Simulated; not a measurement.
# Tl4S4, PBE: a self-consistent calculation at fixed positions

Program: an electronic-structure code (development build), plane waves with its own PAW datasets. The cell is a known structure type with other elements put in, then strained and with its atoms displaced. It was generated, and needn't be a real material.

## Input

Lengths are in Å, energies in eV and positions fractional. Keys for the starting density, mixing and convergence are left out.

```yaml
crystal:
  lattice:
    - [-3.82535, 3.815444, 3.39756]
    - [3.847296, -3.751468, 3.349406]
    - [3.850734, 3.776852, -3.324262]
  atoms:
    - { symbol: Tl, position: [0.219793, 0.208152, 0.954506] }
    - { symbol: Tl, position: [0.730202, 0.751883, 0.002338] }
    - { symbol: Tl, position: [0.724911, 0.195338, 0.482223] }
    - { symbol: Tl, position: [0.257327, 0.749234, 0.507968] }
    - { symbol: S, position: [0.691771, 0.208162, 0.850154] }
    - { symbol: S, position: [0.190903, 0.324158, 0.495337] }
    - { symbol: S, position: [0.334277, 0.824928, 0.143744] }
    - { symbol: S, position: [0.811037, 0.699072, 0.548857] }
kpoints:
  mp_grid: { grid: [4, 4, 4], shift: [0.0, 0.5, 0.0] }
magnetization:
  spin_polarized: false
scf:
  occupations: { method: fermi_dirac }
  lower_state_search: "off"
hamiltonian:
  pseudopotentials: { kind: paw }
  xc: pbe
basis:
  ecutwfc: 420
```

## Result

- Free energy: -49385.3754 eV per cell, -6173.1719 eV per atom (its zero depends on the PAW datasets)
- Energy extrapolated to zero smearing: -49385.3643 eV per cell
- Valence electrons: 76
- k-points at the start of the run: 32
- Spin: not polarised

Electrons near each atom are the smooth valence density's integral over a sphere (radii in Å: Tl 1.40, S 1.32). The spheres may overlap, only waves up to 11 Å⁻¹ are summed, and the values aren't ionic charges.

| Atom | Electrons |
|---|---|
| Tl 1 | 11.20 |
| Tl 2 | 11.18 |
| Tl 3 | 11.43 |
| Tl 4 | 11.27 |
| S 5 | 5.29 |
| S 6 | 5.20 |
| S 7 | 5.32 |
| S 8 | 5.15 |

Long-wave Fourier components of the smooth valence density, as its integral over the cell times exp(-iG·r), in electrons:

| h k l | d, Å | Re | Im |
|---|---|---|---|
| 0 0 1 | 5.423 | -3.77 | 3.52 |
| 1 -1 0 | 5.387 | -2.39 | 3.30 |
| 1 0 0 | 5.091 | -1.95 | 0.32 |
| 0 1 0 | 5.090 | 5.82 | 0.87 |
| 1 0 -1 | 5.057 | 0.30 | -0.77 |
| 0 1 -1 | 4.995 | -1.92 | 0.62 |
| 1 -1 -1 | 3.849 | 22.5 | -5.40 |
| 1 -1 1 | 3.796 | 25.6 | 1.48 |
| 1 1 -1 | 3.373 | -17.6 | -6.16 |
| 0 1 1 | 3.084 | 6.99 | -0.43 |
| 1 0 1 | 3.070 | -3.20 | 1.73 |
| 2 -1 -1 | 3.057 | -9.03 | -1.04 |
| 2 -1 0 | 3.050 | 7.15 | -0.07 |
| 1 -2 0 | 3.050 | -6.31 | -0.28 |

This state isn't known to be the ground state.
